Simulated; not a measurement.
# Al4I2La4, a composed functional: a self-consistent calculation at fixed positions

Program: an electronic-structure code (development build), plane waves with its own PAW datasets. The cell is strained, with displaced atoms. It was generated, and needn't be a real material.

## Input

Lengths are in Å, energies in eV and positions fractional. Keys for the starting density, mixing and convergence are left out.

```yaml
crystal:
  lattice:
    - [4.371522, -0.027623, -0.100083]
    - [-2.209683, 3.807366, 0.12066]
    - [-0.403029, 0.328371, 17.712817]
  atoms:
    - { symbol: Al, position: [0.685244, 0.3694, 0.004532] }
    - { symbol: Al, position: [0.319338, 0.67589, 0.515291] }
    - { symbol: Al, position: [0.660579, 0.271105, 0.495877] }
    - { symbol: Al, position: [0.331114, 0.694093, 0.993947] }
    - { symbol: I, position: [0.306531, 0.634889, 0.256802] }
    - { symbol: I, position: [0.675046, 0.346902, 0.74582] }
    - { symbol: La, position: [0.98599, 0.003652, 0.115712] }
    - { symbol: La, position: [0.025507, 0.036996, 0.618113] }
    - { symbol: La, position: [0.02286, 0.969055, 0.385237] }
    - { symbol: La, position: [1.4e-05, 0.948791, 0.888941] }
kpoints:
  mp_grid: { grid: [3, 3, 1], shift: [0, 0, 0] }
magnetization:
  spin_polarized: false
scf:
  occupations: { method: gaussian, width: 0.0446 }
hamiltonian:
  pseudopotentials: { kind: paw }
  xc: { preset: r2scan0, exx: 0.255 }
basis:
  ecutwfc: 500
```

## Result

The hybrid ran on the mesh above. Its free energy and density were then corrected to a 5×5×1 mesh, by adding the change that an r2SCAN run showed between the two meshes.

- Free energy: -42283.9820 eV per cell, -4228.3982 eV per atom (its zero depends on the PAW datasets)
- Valence electrons: 90
- k-points at the start of the run: 5
- Spin: not polarised

Electrons near each atom are the smooth valence density's integral over a sphere (radii in Å: Al 1.40, I 1.40, La 1.40). The spheres may overlap, only waves up to 11 Å⁻¹ are summed, and the values aren't ionic charges.

| Atom | Electrons |
|---|---|
| Al 1 | 2.32 |
| Al 2 | 2.34 |
| Al 3 | 2.33 |
| Al 4 | 2.34 |
| I 5 | 15.16 |
| I 6 | 15.16 |
| La 7 | 8.14 |
| La 8 | 8.19 |
| La 9 | 8.15 |
| La 10 | 8.20 |

Long-wave Fourier components of the smooth valence density, as the integral over the cell of the density times exp(-iG·r), in electrons:

| h k l | d, Å | Re | Im |
|---|---|---|---|
| 0 0 1 | 17.690 | -0.87 | 0.18 |
| 0 0 2 | 8.845 | -16.3 | 0.09 |
| 0 0 3 | 5.897 | 3.91 | 0.51 |
| 0 0 4 | 4.423 | 6.34 | 0.10 |
| 1 -1 0 | 3.804 | 7.24 | -2.64 |
| 0 1 0 | 3.791 | 4.77 | 0.69 |
| 1 0 0 | 3.766 | 10.0 | -1.74 |
| 1 -1 -1 | 3.764 | -20.0 | -0.32 |
| 0 1 1 | 3.735 | 18.8 | 2.40 |
| 1 0 -1 | 3.700 | 21.6 | 3.22 |
| 0 1 -1 | 3.680 | -18.5 | 0.77 |
| 1 -1 1 | 3.675 | 21.5 | -0.35 |
| 1 0 1 | 3.668 | -20.3 | 0.55 |
| 1 -1 -2 | 3.570 | 8.17 | 0.28 |

This state isn't known to be the ground state.
